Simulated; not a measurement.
# Ti4P4, a composed functional: a self-consistent calculation at fixed positions

Program: an electronic-structure code (development build), plane waves with its own PAW datasets. The cell matches entry 9008969 of the Crystallography Open Database, at 0.971 times its volume per atom.

## Input

Lengths are in Å, energies in eV and positions fractional. Keys for the starting density, mixing and convergence are left out.

```yaml
crystal:
  lattice:
    - [3.478392, 0.0, 0.0]
    - [-1.739196, 3.012379, 0.0]
    - [0.0, 0.0, 11.634247]
  atoms:
    - { symbol: Ti, position: [0.33333, 0.66667, 0.125] }
    - { symbol: Ti, position: [0.66666, 0.33333, 0.625] }
    - { symbol: Ti, position: [0.33333, 0.66667, 0.375] }
    - { symbol: Ti, position: [0.66667, 0.33334, 0.875] }
    - { symbol: P, position: [0.0, 0.0, 0.0] }
    - { symbol: P, position: [0.0, 0.0, 0.5] }
    - { symbol: P, position: [0.66667, 0.33333, 0.25] }
    - { symbol: P, position: [0.33334, 0.66667, 0.75] }
kpoints:
  mp_grid: { grid: [4, 4, 1], shift: [0, 0, 0] }
magnetization:
  spin_polarized: false
scf:
  occupations: { method: gaussian, width: 0.0188 }
hamiltonian:
  pseudopotentials: { kind: paw }
  xc:
    exchange: pbe
    correlation: pbe
    exx: { coeff: 0.121, omega: 0.279 }
basis:
  ecutwfc: 420
```

## Result

The hybrid ran on the mesh above. Its free energy and density were then corrected to a 6×6×2 mesh, by adding the change that a PBE run showed between the two meshes.

- Free energy: -13030.6115 eV per cell, -1628.8264 eV per atom (its zero depends on the PAW datasets)
- Valence electrons: 68
- k-points at the start of the run: 4
- Spin: not polarised

Electrons near each atom are the smooth valence density's integral over a sphere (radii in Å: Ti 1.40, P 1.39). The spheres may overlap, only waves up to 11 Å⁻¹ are summed, and the values aren't ionic charges.

| Atom | Electrons |
|---|---|
| Ti 1 | 11.15 |
| Ti 2 | 11.15 |
| Ti 3 | 11.15 |
| Ti 4 | 11.15 |
| P 5 | 4.91 |
| P 6 | 4.91 |
| P 7 | 4.91 |
| P 8 | 4.91 |

Long-wave Fourier components of the smooth valence density, as its integral over the cell times exp(-iG·r), in electrons:

| h k l | d, Å | Re | Im |
|---|---|---|---|
| 0 0 2 | 5.817 | -0.05 | 0.00 |
| 0 1 0 | 3.012 | -12.8 | 0.00 |
| 1 0 0 | 3.012 | -12.8 | 0.00 |
| 1 -1 0 | 3.012 | -12.8 | 0.00 |
| 0 1 1 | 2.916 | 14.5 | 0.00 |
| 0 1 -1 | 2.916 | -14.5 | 0.00 |
| 1 0 1 | 2.916 | -14.5 | 0.00 |
| 1 0 -1 | 2.916 | 14.5 | 0.00 |
| 1 -1 1 | 2.916 | 14.5 | 0.00 |
| 1 -1 -1 | 2.916 | -14.5 | 0.00 |
| 0 0 4 | 2.909 | -21.4 | 0.00 |
| 0 1 2 | 2.675 | 4.07 | 0.00 |
| 0 1 -2 | 2.675 | 4.07 | 0.00 |
| 1 0 2 | 2.675 | 4.07 | 0.00 |

This state isn't known to be the ground state.
